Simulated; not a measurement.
# F8Pd2, HSE06: a self-consistent calculation at fixed positions

Program: an electronic-structure code (development build), plane waves with its own PAW datasets. The cell is strained, with displaced atoms. It was generated, and needn't be a real material.

## Input

Lengths are in Å, energies in eV and positions fractional. Keys for the starting density, mixing and convergence are left out.

```yaml
crystal:
  lattice:
    - [-0.003233, 4.599076, 2.897478]
    - [0.005779, -4.599396, 2.897986]
    - [4.638952, -0.004394, -2.895692]
  atoms:
    - { symbol: F, position: [0.259927, 0.999827, 0.295829] }
    - { symbol: F, position: [0.693119, 0.996162, 0.67939] }
    - { symbol: F, position: [0.729273, 0.937202, 0.159241] }
    - { symbol: F, position: [0.796308, 0.578067, 0.818028] }
    - { symbol: F, position: [0.819011, 0.544023, 0.322612] }
    - { symbol: F, position: [0.210336, 0.457743, 0.691579] }
    - { symbol: F, position: [0.22327, 0.436125, 0.159484] }
    - { symbol: F, position: [0.273163, 0.028809, 0.801896] }
    - { symbol: Pd, position: [0.013001, 0.986226, 0.031595] }
    - { symbol: Pd, position: [0.761825, 0.253124, 0.460469] }
kpoints:
  mp_grid: { grid: [3, 3, 2], shift: [0, 0, 0] }
magnetization:
  spin_polarized: false
scf:
  occupations: { method: cold, width: 0.0112 }
hamiltonian:
  pseudopotentials: { kind: paw }
  xc: hse06
basis:
  ecutwfc: 420
```

## Result

The hybrid ran on the mesh above. Its free energy and density were then corrected to a 4×4×4 mesh, by adding the change that a PBE run showed between the two meshes.

- Free energy: -20400.0764 eV per cell, -2040.0076 eV per atom (its zero depends on the PAW datasets)
- Valence electrons: 92
- k-points at the start of the run: 10
- Spin: not polarised

Electrons near each atom are the smooth valence density's integral over a sphere (radii in Å: F 0.96, Pd 1.40). The spheres may overlap, only waves up to 11 Å⁻¹ are summed, and the values aren't ionic charges.

| Atom | Electrons |
|---|---|
| F 1 | 6.94 |
| F 2 | 6.65 |
| F 3 | 6.80 |
| F 4 | 6.79 |
| F 5 | 6.66 |
| F 6 | 6.56 |
| F 7 | 6.64 |
| F 8 | 6.57 |
| Pd 9 | 18.84 |
| Pd 10 | 17.36 |

Long-wave Fourier components of the smooth valence density, as its integral over the cell times exp(-iG·r), in electrons:

| h k l | d, Å | Re | Im |
|---|---|---|---|
| 0 0 1 | 4.640 | 2.06 | -5.24 |
| 1 -1 0 | 4.599 | 1.03 | -2.08 |
| 0 1 0 | 4.339 | 14.5 | -10.8 |
| 1 0 -1 | 4.336 | 9.33 | -10.2 |
| 1 0 0 | 4.335 | 17.6 | 11.6 |
| 0 1 -1 | 4.332 | 15.8 | 17.2 |
| 1 -1 -1 | 3.270 | 27.5 | -0.16 |
| 1 -1 1 | 3.263 | 25.3 | -2.17 |
| 1 1 -1 | 2.898 | 0.33 | 8.31 |
| 0 1 1 | 2.619 | 8.71 | 9.36 |
| 1 0 -2 | 2.617 | 14.8 | 12.0 |
| 1 0 1 | 2.616 | 11.3 | -14.7 |
| 0 1 -2 | 2.614 | 5.17 | -2.65 |
| 1 -2 0 | 2.603 | 3.46 | -13.6 |

This state isn't known to be the ground state.
